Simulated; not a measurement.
# RbNbO3, a composed functional: a self-consistent calculation at fixed positions

Program: an electronic-structure code (development build), plane waves with its own PAW datasets. The cell is strained, with displaced atoms. It was generated, and needn't be a real material.

## Input

Lengths are in Å, energies in eV and positions fractional. Keys for the starting density, mixing and convergence are left out.

```yaml
crystal:
  lattice:
    - [-4.078218, -0.003125, -0.0011]
    - [-0.001471, -2.965989, 2.985491]
    - [0.003087, 2.975329, 2.994766]
  atoms:
    - { symbol: Rb, position: [0.996201, 0.020101, 0.000358] }
    - { symbol: Nb, position: [0.506316, 0.507971, 0.529592], spin: 1.0 }
    - { symbol: O, position: [0.996731, 0.450878, 0.452793] }
    - { symbol: O, position: [0.497305, 0.982616, 0.482611] }
    - { symbol: O, position: [0.501326, 0.511598, 0.967517] }
kpoints:
  mp_grid: { grid: [3, 3, 3], shift: [0, 0, 0] }
magnetization:
  spin_polarized: true
scf:
  occupations: { method: methfessel_paxton, width: 0.0567 }
hamiltonian:
  pseudopotentials: { kind: paw }
  xc: { exchange: pbesol, correlation: pbesol, exx: { coeff: 0.095 } }
basis:
  ecutwfc: 420
```

## Result

The hybrid ran on the mesh above. Its free energy and density were then corrected to a 5×4×4 mesh, by adding the change that a PBEsol run showed between the two meshes.

- Free energy: -9414.6479 eV per cell, -1882.9296 eV per atom (its zero depends on the PAW datasets)
- Valence electrons: 40
- k-points at the start of the run: 14
- Spin: collinear, with every site's spin moment under 0.01 μB

Electrons near each atom are the smooth valence density's integral over a sphere (radii in Å: Rb 1.40, Nb 1.40, O 0.95). The spheres may overlap, only waves up to 11 Å⁻¹ are summed, and the values aren't ionic charges.

| Atom | Electrons |
|---|---|
| Rb 1 | 7.54 |
| Nb 2 | 11.62 |
| O 3 | 5.67 |
| O 4 | 5.65 |
| O 5 | 5.70 |

Long-wave Fourier components of the smooth valence density, as the integral over the cell of the density times exp(-iG·r), in electrons:

| h k l | d, Å | Re | Im |
|---|---|---|---|
| 0 0 1 | 4.221 | -7.86 | 0.60 |
| 0 1 0 | 4.208 | -7.87 | -0.92 |
| 1 0 0 | 4.078 | -7.97 | 0.55 |
| 0 1 1 | 2.990 | 5.34 | -1.15 |
| 0 1 -1 | 2.971 | 6.21 | 1.67 |
| 1 0 -1 | 2.935 | 6.20 | 2.83 |
| 1 0 1 | 2.931 | 6.12 | -3.10 |
| 1 1 0 | 2.930 | 6.19 | -3.38 |
| 1 -1 0 | 2.928 | 6.12 | 2.65 |
| 1 -1 -1 | 2.412 | 8.50 | -3.97 |
| 1 1 1 | 2.411 | 8.50 | 4.70 |
| 1 1 -1 | 2.403 | 8.98 | -1.66 |
| 1 -1 1 | 2.399 | 9.02 | 2.43 |
| 0 0 2 | 2.111 | 14.7 | 2.36 |

This state isn't known to be the ground state.
